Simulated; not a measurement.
# F4Ag2In2, a composed functional: a self-consistent calculation at fixed positions

Program: an electronic-structure code (development build), plane waves with its own PAW datasets. The cell is a known structure type with other elements put in, at an estimated volume. It was generated, and needn't be a real material.

## Input

Lengths are in Å, energies in eV and positions fractional. Keys for the starting density, mixing and convergence are left out.

```yaml
crystal:
  lattice:
    - [1.754718, 3.039258, 0.0]
    - [-1.754718, 3.039258, 0.0]
    - [0.0, 0.0, 13.180352]
  atoms:
    - { symbol: F, position: [0.3333, 0.3334, 0.0841] }
    - { symbol: F, position: [0.6666, 0.6667, 0.5841] }
    - { symbol: F, position: [0.3333, 0.3334, 0.4159] }
    - { symbol: F, position: [0.6667, 0.6667, 0.9159] }
    - { symbol: Ag, position: [0.3333, 0.3334, 0.25] }
    - { symbol: Ag, position: [0.6666, 0.6667, 0.75] }
    - { symbol: In, position: [0.0, 0.0, 0.0] }
    - { symbol: In, position: [0.0, 0.0, 0.5] }
kpoints:
  mp_grid: { grid: [6, 6, 2], shift: [0.0, 0.0, 0.5] }
magnetization:
  spin_polarized: false
scf:
  occupations: { method: gaussian, width: 0.1812 }
  lower_state_search: "off"
hamiltonian:
  pseudopotentials: { kind: paw }
  xc: { exchange: { b88: 0.4, slater: 0.6 }, correlation: pbe }
basis:
  ecutwfc: 420
```

## Result

- Free energy: -29123.1304 eV per cell, -3640.3913 eV per atom (its zero depends on the PAW datasets)
- Energy extrapolated to zero smearing: -29123.0842 eV per cell
- Valence electrons: 92
- k-points at the start of the run: 36
- Spin: not polarised

Electrons near each atom are the smooth valence density's integral over a sphere (radii in Å: F 0.96, Ag 1.40, In 1.40). The spheres may overlap, only waves up to 11 Å⁻¹ are summed, and the values aren't ionic charges.

| Atom | Electrons |
|---|---|
| F 1 | 6.67 |
| F 2 | 6.67 |
| F 3 | 6.67 |
| F 4 | 6.67 |
| Ag 5 | 17.89 |
| Ag 6 | 17.89 |
| In 7 | 11.38 |
| In 8 | 11.37 |

Long-wave Fourier components of the smooth valence density, as its integral over the cell times exp(-iG·r), in electrons:

| h k l | d, Å | Re | Im |
|---|---|---|---|
| 0 0 2 | 6.590 | 1.00 | 0.00 |
| 0 0 4 | 3.295 | 31.5 | 0.00 |
| 0 1 0 | 3.039 | -8.41 | 0.01 |
| 1 0 0 | 3.039 | -8.41 | -0.01 |
| 1 1 0 | 3.039 | -8.40 | 0.00 |
| 0 1 1 | 2.962 | -31.0 | 0.01 |
| 0 1 -1 | 2.962 | 31.0 | -0.01 |
| 1 0 1 | 2.962 | -31.0 | -0.01 |
| 1 0 -1 | 2.962 | 31.0 | 0.01 |
| 1 1 1 | 2.962 | 31.0 | 0.00 |
| 1 1 -1 | 2.962 | -31.0 | 0.00 |
| 0 1 2 | 2.760 | 20.7 | 0.00 |
| 0 1 -2 | 2.760 | 20.7 | 0.00 |
| 1 0 2 | 2.760 | 20.7 | 0.01 |

This state isn't known to be the ground state.
